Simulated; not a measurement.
# O2H2Na2, a composed functional: a self-consistent calculation at fixed positions

Program: an electronic-structure code (development build), plane waves with its own PAW datasets. The cell matches entry 2310820 of the Crystallography Open Database, at 1.006 times its volume per atom.

## Input

Lengths are in Å, energies in eV and positions fractional. Keys for the starting density, mixing and convergence are left out.

```yaml
crystal:
  lattice:
    - [3.351794, 0.0, 0.0]
    - [0.0, 3.451997, 0.0]
    - [1.27808, 0.0, 5.728561]
  atoms:
    - { symbol: O, position: [0.164, 0.25, 0.236] }
    - { symbol: O, position: [0.836, 0.75, 0.764] }
    - { symbol: H, position: [0.073, 0.25, 0.389] }
    - { symbol: H, position: [0.927, 0.75, 0.611] }
    - { symbol: Na, position: [0.32, 0.25, 0.821] }
    - { symbol: Na, position: [0.68, 0.75, 0.179] }
kpoints:
  mp_grid: { grid: [6, 5, 3], shift: [0.0, 0.5, 0.5] }
magnetization:
  spin_polarized: false
scf:
  occupations: { method: fermi_dirac }
  lower_state_search: "off"
hamiltonian:
  pseudopotentials: { kind: paw }
  xc: { exchange: slater, correlation: pbe }
basis:
  ecutwfc: 420
```

## Result

- Free energy: -4036.9030 eV per cell, -672.8172 eV per atom (its zero depends on the PAW datasets)
- Energy extrapolated to zero smearing: -4036.9030 eV per cell
- Valence electrons: 32
- k-points at the start of the run: 30
- Spin: not polarised

Electrons near each atom are the smooth valence density's integral over a sphere (radii in Å: O 0.95, H 0.66, Na 1.40). The spheres may overlap, only waves up to 11 Å⁻¹ are summed, and the values aren't ionic charges.

| Atom | Electrons |
|---|---|
| O 1 | 5.84 |
| O 2 | 5.84 |
| H 3 | 1.30 |
| H 4 | 1.30 |
| Na 5 | 8.40 |
| Na 6 | 8.40 |

Long-wave Fourier components of the smooth valence density, as its integral over the cell times exp(-iG·r), in electrons:

| h k l | d, Å | Re | Im |
|---|---|---|---|
| 0 0 1 | 5.729 | 6.81 | 0.00 |
| 1 0 0 | 3.271 | 0.07 | 0.00 |
| 1 0 1 | 3.152 | -0.03 | 0.00 |
| 0 1 1 | 2.957 | 2.29 | 0.00 |
| 0 1 -1 | 2.957 | -2.29 | 0.00 |
| 0 0 2 | 2.864 | -17.0 | 0.00 |
| 1 0 -1 | 2.607 | -5.49 | 0.00 |
| 1 0 2 | 2.434 | 7.25 | 0.00 |
| 1 1 0 | 2.374 | -17.4 | 0.00 |
| 1 -1 0 | 2.374 | 17.4 | 0.00 |
| 1 1 1 | 2.328 | -13.5 | 0.00 |
| 1 -1 1 | 2.328 | 13.5 | 0.00 |
| 0 1 2 | 2.204 | 8.47 | 0.00 |
| 0 1 -2 | 2.204 | -8.47 | 0.00 |

This state isn't known to be the ground state.
